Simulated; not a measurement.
# F, a composed functional: a self-consistent calculation at fixed positions

Program: an electronic-structure code (development build), plane waves with its own PAW datasets. The system is an isolated atom, molecule or cluster in a periodic box.

## Input

Lengths are in Å, energies in eV and positions fractional. Keys for the starting density, mixing and convergence are left out.

```yaml
crystal:
  lattice:
    - [10.94875, 0.0, 0.0]
    - [0.0, 10.94875, 0.0]
    - [0.0, 0.0, 10.94875]
  atoms:
    - { symbol: F, position: [0.5, 0.5, 0.5], spin: 1.0 }
kpoints:
  mp_grid: { grid: [1, 1, 1], shift: [0.0, 0.0, 0.0] }
magnetization:
  spin_polarized: true
scf:
  occupations: { method: cold, width: 0.0111 }
hamiltonian:
  pseudopotentials: { kind: paw }
  xc:
    exchange: { pbe: { weight: 1.0, kappa: 0.502, mu: 0.2536 } }
    correlation: { pbe: { weight: 1.0, beta: 0.0522 } }
basis:
  ecutwfc: 420
```

## Result

- Free energy: -805.5406 eV per cell, -805.5406 eV per atom (its zero depends on the PAW datasets)
- Energy extrapolated to zero smearing: -805.5406 eV per cell
- Valence electrons: 7
- k-points at the start of the run: 1 (the crystal's symmetry wasn't imposed)
- Spin: collinear
- Total spin moment of the cell: about 1.0 μB

Electrons near each atom are the smooth valence density's integral over a sphere (radii in Å: F 0.96). The spheres may overlap, only waves up to 11 Å⁻¹ are summed, and the values aren't ionic charges. The spin moments are the program's own, from other spheres that don't overlap.

| Atom | Electrons | Spin moment, μB |
|---|---|---|
| F 1 | 6.24 | 1.00 |

Long-wave Fourier components of the smooth valence density, as its integral over the cell times exp(-iG·r), in electrons:

| h k l | d, Å | Re | Im |
|---|---|---|---|
| 0 0 1 | 10.949 | -6.83 | 0.00 |
| 0 1 0 | 10.949 | -6.86 | 0.00 |
| 1 0 0 | 10.949 | -6.83 | 0.00 |
| 0 1 1 | 7.742 | 6.71 | 0.00 |
| 0 1 -1 | 7.742 | 6.68 | 0.00 |
| 1 0 1 | 7.742 | 6.67 | 0.00 |
| 1 0 -1 | 7.742 | 6.67 | 0.00 |
| 1 1 0 | 7.742 | 6.70 | 0.00 |
| 1 -1 0 | 7.742 | 6.69 | 0.00 |
| 1 1 1 | 6.321 | -6.55 | 0.00 |
| 1 1 -1 | 6.321 | -6.52 | 0.00 |
| 1 -1 1 | 6.321 | -6.51 | 0.00 |
| 1 -1 -1 | 6.321 | -6.54 | 0.00 |
| 0 0 2 | 5.474 | 6.36 | 0.00 |

This state isn't known to be the ground state.
